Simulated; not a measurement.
# RbIO3, r2SCAN: a self-consistent calculation at fixed positions

Program: an electronic-structure code (development build), plane waves with its own PAW datasets. The cell is a known structure type with other elements put in, at an estimated volume. It was generated, and needn't be a real material.

## Input

Lengths are in Å, energies in eV and positions fractional. Keys for the starting density, mixing and convergence are left out.

```yaml
crystal:
  lattice:
    - [3.291815, 1.900532, 2.686908]
    - [-3.291815, 1.900532, 2.686908]
    - [0.0, -3.801064, 2.686908]
  atoms:
    - { symbol: Rb, position: [0.3119, 0.3119, 0.3119] }
    - { symbol: I, position: [0.8033, 0.8033, 0.8033] }
    - { symbol: O, position: [0.8117, 0.3986, 0.8117] }
    - { symbol: O, position: [0.8117, 0.8117, 0.3986] }
    - { symbol: O, position: [0.3986, 0.8117, 0.8117] }
kpoints:
  mp_grid: { grid: [4, 4, 4], shift: [0.0, 0.0, 0.0] }
magnetization:
  spin_polarized: false
scf:
  occupations: { method: fermi_dirac, width: 0.1048 }
  lower_state_search: "off"
hamiltonian:
  pseudopotentials: { kind: paw }
  xc: r2scan
basis:
  ecutwfc: 500
```

## Result

- Free energy: -12508.5249 eV per cell, -2501.7050 eV per atom (its zero depends on the PAW datasets)
- Energy extrapolated to zero smearing: -12508.5249 eV per cell
- Valence electrons: 44
- k-points at the start of the run: 13
- Spin: not polarised

Electrons near each atom are the smooth valence density's integral over a sphere (radii in Å: Rb 1.40, I 1.40, O 0.95). The spheres may overlap, only waves up to 11 Å⁻¹ are summed, and the values aren't ionic charges.

| Atom | Electrons |
|---|---|
| Rb 1 | 7.44 |
| I 2 | 15.55 |
| O 3 | 5.66 |
| O 4 | 5.66 |
| O 5 | 5.66 |

Long-wave Fourier components of the smooth valence density, as its integral over the cell times exp(-iG·r), in electrons:

| h k l | d, Å | Re | Im |
|---|---|---|---|
| 1 0 0 | 4.655 | 1.61 | 13.2 |
| 0 0 1 | 4.655 | 1.61 | 13.2 |
| 0 1 0 | 4.655 | 1.61 | 13.2 |
| 1 -1 0 | 3.292 | 11.8 | 0.00 |
| 0 1 -1 | 3.292 | 11.8 | 0.00 |
| 1 0 -1 | 3.292 | 11.8 | 0.00 |
| 1 0 1 | 3.291 | -12.6 | 3.87 |
| 0 1 1 | 3.291 | -12.6 | 3.87 |
| 1 1 0 | 3.291 | -12.6 | 3.87 |
| 1 -1 1 | 2.688 | -4.40 | -3.83 |
| 1 -1 -1 | 2.688 | -4.40 | 3.83 |
| 1 1 -1 | 2.688 | -4.40 | -3.83 |
| 1 1 1 | 2.687 | 8.05 | -5.11 |
| 2 0 0 | 2.327 | -12.0 | 15.4 |

This state isn't known to be the ground state.
